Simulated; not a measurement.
# N7Cu3YBa2, a composed functional: a self-consistent calculation at fixed positions

Program: an electronic-structure code (development build), plane waves with its own PAW datasets. The cell is a known structure type with other elements put in, at an estimated volume. It was generated, and needn't be a real material.

## Input

Lengths are in Å, energies in eV and positions fractional. Keys for the starting density, mixing and convergence are left out.

```yaml
crystal:
  lattice:
    - [3.86513058, 0.0, 0.0]
    - [0.0, 3.93032443, 0.0]
    - [0.0, 0.0, 11.78236862]
  atoms:
    - { symbol: "N", position: [0.5, 0.0, 0.3782] }
    - { symbol: "N", position: [0.5, 0.0, 0.6218] }
    - { symbol: Cu, position: [0.0, 0.0, 0.0] }
    - { symbol: "N", position: [0.0, 0.5, 0.3768] }
    - { symbol: "N", position: [0.0, 0.5, 0.6232] }
    - { symbol: Cu, position: [0.0, 0.0, 0.3547] }
    - { symbol: Cu, position: [0.0, 0.0, 0.6453] }
    - { symbol: "Y", position: [0.5, 0.5, 0.5] }
    - { symbol: Ba, position: [0.5, 0.5, 0.185] }
    - { symbol: Ba, position: [0.5, 0.5, 0.815] }
    - { symbol: "N", position: [0.0, 0.0, 0.1606] }
    - { symbol: "N", position: [0.0, 0.0, 0.8394] }
    - { symbol: "N", position: [0.0, 0.5, 0.0] }
kpoints:
  mp_grid: { grid: [5, 5, 2], shift: [0.5, 0.0, 0.5] }
magnetization:
  spin_polarized: false
scf:
  occupations: { method: fermi_dirac }
  lower_state_search: "off"
hamiltonian:
  pseudopotentials: { kind: paw }
  xc:
    exchange: { pbe: { weight: 1.0, kappa: 0.591, mu: 0.2172 } }
    correlation: pbesol
basis:
  ecutwfc: 420
```

## Result

- Free energy: -38314.6937 eV per cell, -2947.2841 eV per atom (its zero depends on the PAW datasets)
- Energy extrapolated to zero smearing: -38314.4577 eV per cell
- Valence electrons: 123
- k-points at the start of the run: 9
- Spin: not polarised

Electrons near each atom are the smooth valence density's integral over a sphere (radii in Å: N 1.02, Cu 1.40, Y 1.40, Ba 1.40). The spheres may overlap, only waves up to 11 Å⁻¹ are summed, and the values aren't ionic charges.

| Atom | Electrons |
|---|---|
| N 1 | 4.70 |
| N 2 | 4.70 |
| Cu 3 | 19.31 |
| N 4 | 4.69 |
| N 5 | 4.69 |
| Cu 6 | 19.18 |
| Cu 7 | 19.18 |
| Y 8 | 9.11 |
| Ba 9 | 7.44 |
| Ba 10 | 7.44 |
| N 11 | 4.62 |
| N 12 | 4.62 |
| N 13 | 4.57 |

Long-wave Fourier components of the smooth valence density, as its integral over the cell times exp(-iG·r), in electrons:

| h k l | d, Å | Re | Im |
|---|---|---|---|
| 0 0 1 | 11.782 | -11.1 | 0.00 |
| 0 0 2 | 5.891 | 8.49 | 0.00 |
| 0 1 0 | 3.930 | 34.6 | 0.00 |
| 0 0 3 | 3.928 | 35.5 | 0.00 |
| 1 0 0 | 3.865 | 42.6 | 0.00 |
| 0 1 1 | 3.728 | -0.54 | 0.00 |
| 0 1 -1 | 3.728 | -0.54 | 0.00 |
| 1 0 1 | 3.673 | 7.37 | 0.00 |
| 1 0 -1 | 3.673 | 7.37 | 0.00 |
| 0 1 2 | 3.269 | 0.41 | 0.00 |
| 0 1 -2 | 3.269 | 0.41 | 0.00 |
| 1 0 2 | 3.232 | 7.33 | 0.00 |
| 1 0 -2 | 3.232 | 7.33 | 0.00 |
| 0 0 4 | 2.946 | -20.1 | 0.00 |

This state isn't known to be the ground state.
